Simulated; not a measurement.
# Sn3Ga6, r2SCAN0: a self-consistent calculation at fixed positions

Program: an electronic-structure code (development build), plane waves with its own PAW datasets. The cell is a known structure type with other elements put in, then strained and with its atoms displaced. It was generated, and needn't be a real material.

## Input

Lengths are in Å, energies in eV and positions fractional. Keys for the starting density, mixing and convergence are left out.

```yaml
crystal:
  lattice:
    - [5.376876, 0.010155, -0.003788]
    - [-2.679644, 4.662231, -0.006153]
    - [-0.005276, -0.012943, 7.434794]
  atoms:
    - { symbol: Sn, position: [0.496162, 0.476, 0.168527] }
    - { symbol: Sn, position: [0.998793, 0.474133, 0.83239] }
    - { symbol: Sn, position: [0.506909, 0.032146, 0.509906] }
    - { symbol: Ga, position: [0.851626, 0.174797, 0.164296] }
    - { symbol: Ga, position: [0.662517, 0.842278, 0.839903] }
    - { symbol: Ga, position: [0.819241, 0.675604, 0.485144] }
    - { symbol: Ga, position: [0.155358, 0.843825, 0.172417] }
    - { symbol: Ga, position: [0.360472, 0.215198, 0.859885] }
    - { symbol: Ga, position: [0.150671, 0.328767, 0.47968] }
kpoints:
  mp_grid: { grid: [2, 2, 2], shift: [0, 0, 0] }
magnetization:
  spin_polarized: false
scf:
  occupations: { method: fermi_dirac }
hamiltonian:
  pseudopotentials: { kind: paw }
  xc: r2scan0
basis:
  ecutwfc: 500
```

## Result

The hybrid ran on the mesh above. Its free energy and density were then corrected to a 4×4×3 mesh, by adding the change that an r2SCAN run showed between the two meshes.

- Free energy: -40848.1410 eV per cell, -4538.6823 eV per atom (its zero depends on the PAW datasets)
- Valence electrons: 120
- k-points at the start of the run: 8
- Spin: not polarised

Electrons near each atom are the smooth valence density's integral over a sphere (radii in Å: Sn 1.40, Ga 1.40). The spheres may overlap, only waves up to 11 Å⁻¹ are summed, and the values aren't ionic charges.

| Atom | Electrons |
|---|---|
| Sn 1 | 12.28 |
| Sn 2 | 12.17 |
| Sn 3 | 12.17 |
| Ga 4 | 11.88 |
| Ga 5 | 11.83 |
| Ga 6 | 11.86 |
| Ga 7 | 11.81 |
| Ga 8 | 11.93 |
| Ga 9 | 11.89 |

Long-wave Fourier components of the smooth valence density, as its integral over the cell times exp(-iG·r), in electrons:

| h k l | d, Å | Re | Im |
|---|---|---|---|
| 0 0 1 | 7.435 | 1.82 | -3.40 |
| 0 1 0 | 4.667 | -1.49 | -7.60 |
| 1 0 0 | 4.667 | 0.12 | 1.97 |
| 1 -1 0 | 4.652 | 3.29 | 0.74 |
| 0 1 -1 | 3.959 | -0.42 | -1.31 |
| 1 0 -1 | 3.958 | 0.65 | 2.90 |
| 1 0 1 | 3.947 | -3.83 | -6.14 |
| 0 1 1 | 3.947 | -0.23 | -3.09 |
| 1 -1 1 | 3.944 | -2.86 | -2.27 |
| 1 -1 -1 | 3.942 | 5.07 | 3.51 |
| 0 0 2 | 3.717 | 2.64 | 5.05 |
| 0 1 -2 | 2.913 | -0.80 | 2.16 |
| 1 0 -2 | 2.912 | -1.49 | 2.23 |
| 1 -1 2 | 2.905 | -0.48 | 2.87 |

This state isn't known to be the ground state.
